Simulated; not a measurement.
# BrBi2O4, r2SCAN: a self-consistent calculation at fixed positions

Program: an electronic-structure code (development build), plane waves with its own PAW datasets. The cell is a crystal's, with a point defect. It was generated, and needn't be a real material.

## Input

Lengths are in Å, energies in eV and positions fractional. Keys for the starting density, mixing and convergence are left out.

```yaml
crystal:
  lattice:
    - [3.8516, -0.020353, -0.043267]
    - [-0.020353, 3.766662, -0.034858]
    - [-0.101779, -0.081999, 9.00423]
  atoms:
    - { symbol: Br, position: [0.99917, 0.002157, 0.500381] }
    - { symbol: Bi, position: [0.512444, 0.507771, 0.724574] }
    - { symbol: Bi, position: [0.500482, 0.500691, 0.269385] }
    - { symbol: O, position: [0.499821, 0.995172, 0.839073] }
    - { symbol: O, position: [0.999067, 0.49321, 0.8432] }
    - { symbol: O, position: [0.48904, 0.008294, 0.155089] }
    - { symbol: O, position: [0.005844, 0.498993, 0.159917] }
kpoints:
  mp_grid: { grid: [5, 5, 2], shift: [0.0, 0.5, 0.5] }
magnetization:
  spin_polarized: false
scf:
  occupations: { method: fermi_dirac, width: 0.038 }
  lower_state_search: "off"
hamiltonian:
  pseudopotentials: { kind: paw }
  xc: r2scan
basis:
  ecutwfc: 500
```

## Result

- Free energy: -29880.5870 eV per cell, -4268.6553 eV per atom (its zero depends on the PAW datasets)
- Energy extrapolated to zero smearing: -29880.5669 eV per cell
- Valence electrons: 61
- k-points at the start of the run: 25
- Spin: not polarised

Electrons near each atom are the smooth valence density's integral over a sphere (radii in Å: Br 1.40, Bi 1.40, O 0.95). The spheres may overlap, only waves up to 11 Å⁻¹ are summed, and the values aren't ionic charges.

| Atom | Electrons |
|---|---|
| Br 1 | 6.09 |
| Bi 2 | 12.80 |
| Bi 3 | 12.82 |
| O 4 | 5.51 |
| O 5 | 5.47 |
| O 6 | 5.52 |
| O 7 | 5.50 |

Long-wave Fourier components of the smooth valence density, as its integral over the cell times exp(-iG·r), in electrons:

| h k l | d, Å | Re | Im |
|---|---|---|---|
| 0 0 1 | 9.001 | 2.69 | 0.00 |
| 0 0 2 | 4.501 | -24.2 | -0.88 |
| 1 0 0 | 3.851 | -15.0 | 0.30 |
| 0 1 0 | 3.766 | -14.8 | 0.10 |
| 1 0 -1 | 3.570 | 0.09 | -0.32 |
| 1 0 1 | 3.512 | -2.05 | -0.49 |
| 0 1 -1 | 3.497 | -0.34 | -0.44 |
| 0 1 1 | 3.451 | -1.41 | 0.00 |
| 0 0 3 | 3.001 | -13.6 | 0.18 |
| 1 0 -2 | 2.959 | 17.8 | -1.12 |
| 0 1 -2 | 2.915 | 17.4 | -0.65 |
| 1 0 2 | 2.894 | 16.8 | 0.32 |
| 0 1 2 | 2.862 | 16.8 | 0.04 |
| 1 -1 0 | 2.707 | -0.11 | -0.20 |

This state isn't known to be the ground state.
